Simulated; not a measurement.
# Mg2Cu2O6, PBEsol: a self-consistent calculation at fixed positions

Program: an electronic-structure code (development build), plane waves with its own PAW datasets. The cell is a known structure type with other elements put in, then strained and with its atoms displaced. It was generated, and needn't be a real material.

## Input

Lengths are in Å, energies in eV and positions fractional. Keys for the starting density, mixing and convergence are left out.

```yaml
crystal:
  lattice:
    - [2.259452, -4.342631, 0.022784]
    - [2.233535, -1.583834, -4.030164]
    - [5.30992, -0.026599, 0.016043]
  atoms:
    - { symbol: Mg, position: [0.623372, 0.666856, 0.065614] }
    - { symbol: Mg, position: [0.335915, 0.364119, 0.931785] }
    - { symbol: Cu, position: [0.869495, 0.835075, 0.434357] }
    - { symbol: Cu, position: [0.16309, 0.15817, 0.573659] }
    - { symbol: O, position: [0.044263, 0.764455, 0.766959] }
    - { symbol: O, position: [0.424246, 0.077343, 0.743932] }
    - { symbol: O, position: [0.737951, 0.462227, 0.729347] }
    - { symbol: O, position: [0.935541, 0.270451, 0.234812] }
    - { symbol: O, position: [0.511215, 0.9633, 0.268568] }
    - { symbol: O, position: [0.246466, 0.561654, 0.258264] }
kpoints:
  mp_grid: { grid: [5, 5, 4], shift: [0.5, 0.0, 0.5] }
magnetization:
  spin_polarized: false
scf:
  occupations: { method: fermi_dirac }
  lower_state_search: "off"
hamiltonian:
  pseudopotentials: { kind: paw }
  xc: pbesol
basis:
  ecutwfc: 420
```

## Result

- Free energy: -20361.0895 eV per cell, -2036.1089 eV per atom (its zero depends on the PAW datasets)
- Energy extrapolated to zero smearing: -20360.9523 eV per cell
- Valence electrons: 94
- k-points at the start of the run: 50
- Spin: not polarised

Electrons near each atom are the smooth valence density's integral over a sphere (radii in Å: Mg 1.40, Cu 1.40, O 0.95). The spheres may overlap, only waves up to 11 Å⁻¹ are summed, and the values aren't ionic charges.

| Atom | Electrons |
|---|---|
| Mg 1 | 10.49 |
| Mg 2 | 10.65 |
| Cu 3 | 19.39 |
| Cu 4 | 19.95 |
| O 5 | 5.63 |
| O 6 | 5.75 |
| O 7 | 5.63 |
| O 8 | 5.58 |
| O 9 | 5.63 |
| O 10 | 5.71 |

Long-wave Fourier components of the smooth valence density, as its integral over the cell times exp(-iG·r), in electrons:

| h k l | d, Å | Re | Im |
|---|---|---|---|
| 0 0 1 | 4.490 | -15.4 | 0.85 |
| 0 1 0 | 4.043 | 7.17 | 0.81 |
| 1 0 0 | 4.042 | 9.04 | -4.62 |
| 1 1 1 | 4.035 | 12.3 | -2.26 |
| 1 0 1 | 3.611 | -12.2 | 0.21 |
| 0 1 1 | 3.573 | -9.78 | 0.79 |
| 1 1 0 | 3.572 | -18.6 | -0.16 |
| 0 1 -1 | 2.642 | -31.2 | -0.22 |
| 1 1 2 | 2.638 | -37.3 | 2.75 |
| 1 0 -1 | 2.627 | -30.9 | -0.07 |
| 1 -1 0 | 2.451 | 27.6 | -2.99 |
| 2 1 1 | 2.447 | 27.0 | -3.83 |
| 1 2 1 | 2.436 | 26.6 | -1.81 |
| 1 0 2 | 2.286 | -1.56 | 1.87 |

This state isn't known to be the ground state.
